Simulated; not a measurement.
# N2Dy2Te4, PBE: a self-consistent calculation at fixed positions

Program: an electronic-structure code (development build), plane waves with its own PAW datasets. The cell is a known structure type with other elements put in, then strained and with its atoms displaced. It was generated, and needn't be a real material.

## Input

Lengths are in Å, energies in eV and positions fractional. Keys for the starting density, mixing and convergence are left out.

```yaml
crystal:
  lattice:
    - [-3.859633, 3.891, 3.265643]
    - [3.903473, -3.891925, 3.318593]
    - [3.883903, 3.916195, -3.266738]
  atoms:
    - { symbol: "N", position: [0.246618, 0.247938, 0.996807] }
    - { symbol: "N", position: [0.75668, 0.760541, 5.9e-05] }
    - { symbol: Dy, position: [0.74719, 0.26109, 0.499607] }
    - { symbol: Dy, position: [0.252348, 0.756334, 0.507869] }
    - { symbol: Te, position: [0.689709, 0.179828, 0.862996] }
    - { symbol: Te, position: [0.187274, 0.324255, 0.509332] }
    - { symbol: Te, position: [0.300072, 0.790392, 0.119002] }
    - { symbol: Te, position: [0.821214, 0.677315, 0.502512] }
kpoints:
  mp_grid: { grid: [4, 4, 3], shift: [0.5, 0.0, 0.5] }
magnetization:
  spin_polarized: false
scf:
  occupations: { method: fermi_dirac }
  lower_state_search: "off"
hamiltonian:
  pseudopotentials: { kind: paw }
  xc: pbe
basis:
  ecutwfc: 420
```

## Result

- Free energy: -49879.1258 eV per cell, -6234.8907 eV per atom (its zero depends on the PAW datasets)
- Energy extrapolated to zero smearing: -49878.4306 eV per cell
- Valence electrons: 114
- k-points at the start of the run: 24
- Spin: not polarised

Electrons near each atom are the smooth valence density's integral over a sphere (radii in Å: N 1.02, Dy 1.40, Te 1.40). The spheres may overlap, only waves up to 11 Å⁻¹ are summed, and the values aren't ionic charges.

| Atom | Electrons |
|---|---|
| N 1 | 4.12 |
| N 2 | 4.12 |
| Dy 3 | 18.44 |
| Dy 4 | 18.46 |
| Te 5 | 14.22 |
| Te 6 | 14.20 |
| Te 7 | 14.13 |
| Te 8 | 14.31 |

Long-wave Fourier components of the smooth valence density, as its integral over the cell times exp(-iG·r), in electrons:

| h k l | d, Å | Re | Im |
|---|---|---|---|
| 0 0 1 | 5.530 | -33.2 | 2.94 |
| 1 -1 0 | 5.496 | -34.6 | -0.51 |
| 0 1 0 | 5.061 | -2.93 | 0.91 |
| 0 1 -1 | 5.034 | 1.24 | -0.14 |
| 1 0 0 | 5.032 | 1.55 | -0.56 |
| 1 0 -1 | 4.995 | 0.19 | -0.40 |
| 1 -1 1 | 3.904 | 7.08 | 2.10 |
| 1 -1 -1 | 3.893 | 7.90 | 4.09 |
| 1 1 -1 | 3.292 | 6.45 | 2.64 |
| 0 1 1 | 3.101 | 26.6 | 2.28 |
| 1 0 1 | 3.097 | -23.8 | -1.14 |
| 1 -2 0 | 3.089 | -23.8 | 1.52 |
| 1 -2 1 | 3.085 | 25.5 | -2.03 |
| 0 1 -2 | 3.082 | -27.8 | -0.17 |

This state isn't known to be the ground state.
